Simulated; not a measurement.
# Yb4Ni4, r2SCAN: a self-consistent calculation at fixed positions

Program: an electronic-structure code (development build), plane waves with its own PAW datasets. The cell is a known structure type with other elements put in, at an estimated volume. It was generated, and needn't be a real material.

## Input

Lengths are in Å, energies in eV and positions fractional. Keys for the starting density, mixing and convergence are left out.

```yaml
crystal:
  lattice:
    - [6.879694, 0.0, 0.0]
    - [0.0, 4.054984, 0.0]
    - [0.0, 0.0, 5.324627]
  atoms:
    - { symbol: Yb, position: [0.181, 0.25, 0.128] }
    - { symbol: Yb, position: [0.319, 0.75, 0.628] }
    - { symbol: Yb, position: [0.681, 0.25, 0.372] }
    - { symbol: Yb, position: [0.819, 0.75, 0.872] }
    - { symbol: Ni, position: [0.037, 0.25, 0.615] }
    - { symbol: Ni, position: [0.463, 0.75, 0.115] }
    - { symbol: Ni, position: [0.537, 0.25, 0.885] }
    - { symbol: Ni, position: [0.963, 0.75, 0.385] }
kpoints:
  mp_grid: { grid: [3, 5, 4], shift: [0.5, 0.0, 0.0] }
magnetization:
  spin_polarized: false
scf:
  occupations: { method: fermi_dirac }
  lower_state_search: standard
hamiltonian:
  pseudopotentials: { kind: paw }
  xc: r2scan
basis:
  ecutwfc: 500
```

## Result

- Free energy: -78606.6168 eV per cell, -9825.8271 eV per atom (its zero depends on the PAW datasets)
- Energy extrapolated to zero smearing: -78606.3428 eV per cell
- Valence electrons: 168
- k-points at the start of the run: 18
- Spin: not polarised

Electrons near each atom are the smooth valence density's integral over a sphere (radii in Å: Yb 1.40, Ni 1.38). The spheres may overlap, only waves up to 11 Å⁻¹ are summed, and the values aren't ionic charges.

| Atom | Electrons |
|---|---|
| Yb 1 | 22.13 |
| Yb 2 | 22.13 |
| Yb 3 | 22.13 |
| Yb 4 | 22.13 |
| Ni 5 | 17.77 |
| Ni 6 | 17.77 |
| Ni 7 | 17.77 |
| Ni 8 | 17.77 |

Long-wave Fourier components of the smooth valence density, as its integral over the cell times exp(-iG·r), in electrons:

| h k l | d, Å | Re | Im |
|---|---|---|---|
| 1 0 1 | 4.211 | -22.9 | 0.00 |
| 1 0 -1 | 4.211 | -22.9 | 0.00 |
| 2 0 0 | 3.440 | 6.12 | 0.00 |
| 0 1 1 | 3.226 | -11.9 | 0.00 |
| 0 1 -1 | 3.226 | 11.9 | 0.00 |
| 1 1 1 | 2.921 | -31.4 | 0.00 |
| 1 1 -1 | 2.921 | -31.4 | 0.00 |
| 1 -1 1 | 2.921 | 31.4 | 0.00 |
| 1 -1 -1 | 2.921 | 31.4 | 0.00 |
| 2 0 1 | 2.889 | -19.4 | 0.00 |
| 2 0 -1 | 2.889 | 19.4 | 0.00 |
| 0 0 2 | 2.662 | 3.96 | 0.00 |
| 2 1 0 | 2.623 | -68.7 | 0.00 |
| 2 -1 0 | 2.623 | 68.7 | 0.00 |

This state isn't known to be the ground state.
